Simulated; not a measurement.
# Te4Th2I4, PBEsol: a self-consistent calculation at fixed positions

Program: an electronic-structure code (development build), plane waves with its own PAW datasets. The cell is strained, with displaced atoms. It was generated, and needn't be a real material.

## Input

Lengths are in Å, energies in eV and positions fractional. Keys for the starting density, mixing and convergence are left out.

```yaml
crystal:
  lattice:
    - [7.748073, -0.00188, 0.000826]
    - [3.8758, -7.265611, -0.00602]
    - [2.841199, -0.007152, -7.303808]
  atoms:
    - { symbol: Te, position: [0.111356, 0.013018, 0.659813] }
    - { symbol: Te, position: [0.867058, 0.006905, 0.357146] }
    - { symbol: Th, position: [0.151279, 0.713354, 0.985245] }
    - { symbol: Th, position: [0.853619, 0.276557, 0.998966] }
    - { symbol: Te, position: [0.643351, 0.996848, 0.140104] }
    - { symbol: Te, position: [0.352962, 0.986337, 0.875122] }
    - { symbol: I, position: [0.437539, 0.572352, 0.258117] }
    - { symbol: I, position: [0.981778, 0.580569, 0.744822] }
    - { symbol: I, position: [0.548215, 0.424154, 0.758193] }
    - { symbol: I, position: [0.029377, 0.406998, 0.254023] }
kpoints:
  mp_grid: { grid: [3, 3, 3], shift: [0.0, 0.5, 0.0] }
magnetization:
  spin_polarized: false
scf:
  occupations: { method: fermi_dirac, width: 0.0231 }
  lower_state_search: "off"
hamiltonian:
  pseudopotentials: { kind: paw }
  xc: pbesol
basis:
  ecutwfc: 420
```

## Result

- Free energy: -83456.7210 eV per cell, -8345.6721 eV per atom (its zero depends on the PAW datasets)
- Energy extrapolated to zero smearing: -83456.7210 eV per cell
- Valence electrons: 156
- k-points at the start of the run: 14
- Spin: not polarised

Electrons near each atom are the smooth valence density's integral over a sphere (radii in Å: Te 1.40, Th 1.40, I 1.40). The spheres may overlap, only waves up to 11 Å⁻¹ are summed, and the values aren't ionic charges.

| Atom | Electrons |
|---|---|
| Te 1 | 14.09 |
| Te 2 | 14.03 |
| Th 3 | 8.46 |
| Th 4 | 8.45 |
| Te 5 | 14.04 |
| Te 6 | 14.06 |
| I 7 | 15.10 |
| I 8 | 15.10 |
| I 9 | 15.14 |
| I 10 | 15.08 |

Long-wave Fourier components of the smooth valence density, as its integral over the cell times exp(-iG·r), in electrons:

| h k l | d, Å | Re | Im |
|---|---|---|---|
| 0 0 1 | 7.304 | 20.8 | 0.82 |
| 0 1 0 | 7.265 | -0.05 | -1.72 |
| 1 0 0 | 6.467 | 15.1 | -1.29 |
| 1 1 0 | 6.466 | 17.5 | 0.81 |
| 1 1 1 | 5.884 | 7.17 | 0.48 |
| 1 0 1 | 5.878 | 4.37 | 0.48 |
| 0 1 1 | 5.155 | -2.61 | 0.41 |
| 0 1 -1 | 5.146 | 2.92 | 1.72 |
| 1 0 -1 | 4.212 | -27.9 | -4.01 |
| 1 1 -1 | 4.209 | -24.2 | -3.95 |
| 1 -1 0 | 4.023 | -10.5 | 5.33 |
| 1 2 0 | 4.022 | -12.9 | -3.64 |
| 1 2 1 | 3.871 | 32.3 | 0.02 |
| 1 -1 1 | 3.866 | 29.8 | -1.49 |

This state isn't known to be the ground state.
